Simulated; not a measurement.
# K2OsBr6, PBE: a self-consistent calculation at fixed positions

Program: an electronic-structure code (development build), plane waves with its own PAW datasets. The cell is strained, with displaced atoms. It was generated, and needn't be a real material.

## Input

Lengths are in Å, energies in eV and positions fractional. Keys for the starting density, mixing and convergence are left out.

```yaml
crystal:
  lattice:
    - [-0.0433, 5.038584, 5.008533]
    - [4.968423, -0.058948, 5.02418]
    - [4.927758, 5.013566, -0.018282]
  atoms:
    - { symbol: K, position: [0.230477, 0.256159, 0.272946] }
    - { symbol: K, position: [0.755604, 0.737808, 0.780333] }
    - { symbol: Os, position: [0.991209, 0.99176, 0.064513] }
    - { symbol: Br, position: [0.766305, 0.235583, 0.232616] }
    - { symbol: Br, position: [0.297446, 0.729285, 0.229313] }
    - { symbol: Br, position: [0.223669, 0.7284, 0.774644] }
    - { symbol: Br, position: [0.757613, 0.243418, 0.747135] }
    - { symbol: Br, position: [0.21398, 0.244652, 0.768921] }
    - { symbol: Br, position: [0.743163, 0.790561, 0.186631] }
kpoints:
  mp_grid: { grid: [3, 3, 3], shift: [0.0, 0.0, 0.0] }
magnetization:
  spin_polarized: false
scf:
  occupations: { method: fermi_dirac }
  lower_state_search: "off"
hamiltonian:
  pseudopotentials: { kind: paw }
  xc: pbe
basis:
  ecutwfc: 420
```

## Result

- Free energy: -31164.1260 eV per cell, -3462.6807 eV per atom (its zero depends on the PAW datasets)
- Energy extrapolated to zero smearing: -31163.9914 eV per cell
- Valence electrons: 76
- k-points at the start of the run: 14
- Spin: not polarised

Electrons near each atom are the smooth valence density's integral over a sphere (radii in Å: K 1.40, Os 1.40, Br 1.40). The spheres may overlap, only waves up to 11 Å⁻¹ are summed, and the values aren't ionic charges.

| Atom | Electrons |
|---|---|
| K 1 | 7.80 |
| K 2 | 7.83 |
| Os 3 | 15.19 |
| Br 4 | 6.61 |
| Br 5 | 6.14 |
| Br 6 | 6.07 |
| Br 7 | 6.04 |
| Br 8 | 6.16 |
| Br 9 | 6.22 |

Long-wave Fourier components of the smooth valence density, as its integral over the cell times exp(-iG·r), in electrons:

| h k l | d, Å | Re | Im |
|---|---|---|---|
| 0 1 0 | 5.837 | 13.5 | 0.51 |
| 1 0 0 | 5.813 | 15.7 | 1.12 |
| 0 0 1 | 5.774 | 17.6 | -4.66 |
| 1 1 1 | 5.746 | 11.4 | -3.70 |
| 1 0 1 | 5.055 | 8.00 | 1.14 |
| 1 1 0 | 5.025 | 9.00 | 0.82 |
| 0 1 1 | 4.969 | 8.23 | -1.38 |
| 0 1 -1 | 3.576 | 13.8 | 9.44 |
| 1 -1 0 | 3.574 | 14.5 | 4.64 |
| 2 1 1 | 3.552 | 14.3 | -2.98 |
| 1 0 -1 | 3.534 | 13.4 | 4.94 |
| 1 2 1 | 3.532 | 14.2 | -5.18 |
| 1 1 2 | 3.514 | 10.9 | -8.98 |
| 1 -1 1 | 3.062 | 12.4 | -3.26 |

This state isn't known to be the ground state.
